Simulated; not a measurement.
# Se3CrAsNb2, a composed functional: a self-consistent calculation at fixed positions

Program: an electronic-structure code (development build), plane waves with its own PAW datasets. The cell is a crystal's, with a point defect. It was generated, and needn't be a real material.

## Input

Lengths are in Å, energies in eV and positions fractional. Keys for the starting density, mixing and convergence are left out.

```yaml
crystal:
  lattice:
    - [-0.001357, 3.519111, 0.000487]
    - [4.019483, -1.760337, 5.553749]
    - [3.072308, -0.001954, -5.552136]
  atoms:
    - { symbol: Se, position: [0.639346, 0.27273, 0.005901] }
    - { symbol: Se, position: [0.396428, 0.755536, 0.063412] }
    - { symbol: Cr, position: [0.030533, 0.997272, 0.982629] }
    - { symbol: As, position: [0.852442, 0.791654, 0.547971] }
    - { symbol: Se, position: [0.11001, 0.242945, 0.440695] }
    - { symbol: Nb, position: [0.244298, 0.50142, 0.301116] }
    - { symbol: Nb, position: [0.740523, 0.46465, 0.699963] }
kpoints:
  mp_grid: { grid: [5, 3, 3], shift: [0.5, 0.5, 0.0] }
magnetization:
  spin_polarized: false
scf:
  occupations: { method: fermi_dirac }
  lower_state_search: "off"
hamiltonian:
  pseudopotentials: { kind: paw }
  xc:
    exchange: { pbe: { weight: 1.0, kappa: 0.822, mu: 0.1364 } }
    correlation: lyp
total_charge: -1
basis:
  ecutwfc: 420
```

## Result

- Free energy: -33417.0782 eV per cell, -4773.8683 eV per atom (its zero depends on the PAW datasets)
- Energy extrapolated to zero smearing: -33416.9481 eV per cell
- Valence electrons: 104
- k-points at the start of the run: 23
- Spin: not polarised

Electrons near each atom are the smooth valence density's integral over a sphere (radii in Å: Se 1.40, Cr 1.40, As 1.40, Nb 1.40). The spheres may overlap, only waves up to 11 Å⁻¹ are summed, and the values aren't ionic charges.

| Atom | Electrons |
|---|---|
| Se 1 | 15.41 |
| Se 2 | 15.16 |
| Cr 3 | 13.41 |
| As 4 | 14.25 |
| Se 5 | 15.64 |
| Nb 6 | 11.77 |
| Nb 7 | 11.49 |

Long-wave Fourier components of the smooth valence density, as its integral over the cell times exp(-iG·r), in electrons:

| h k l | d, Å | Re | Im |
|---|---|---|---|
| 0 1 0 | 6.205 | -6.46 | -3.28 |
| 0 0 1 | 5.744 | 6.89 | -5.86 |
| 0 1 -1 | 5.553 | 15.0 | -1.34 |
| 0 1 1 | 3.533 | 9.13 | 2.69 |
| 0 2 -1 | 3.400 | 8.12 | -7.59 |
| 1 -1 0 | 3.386 | 11.0 | 3.00 |
| 1 0 0 | 3.385 | 8.46 | 1.12 |
| 0 1 -2 | 3.170 | 2.53 | -2.41 |
| 0 2 0 | 3.103 | -18.8 | 11.3 |
| 1 0 -1 | 3.078 | 0.72 | -3.49 |
| 1 -1 1 | 3.076 | 0.45 | -3.02 |
| 0 0 2 | 2.872 | 32.3 | -4.67 |
| 1 -1 -1 | 2.780 | -37.4 | -9.15 |
| 1 0 1 | 2.778 | -36.7 | 2.00 |

This state isn't known to be the ground state.
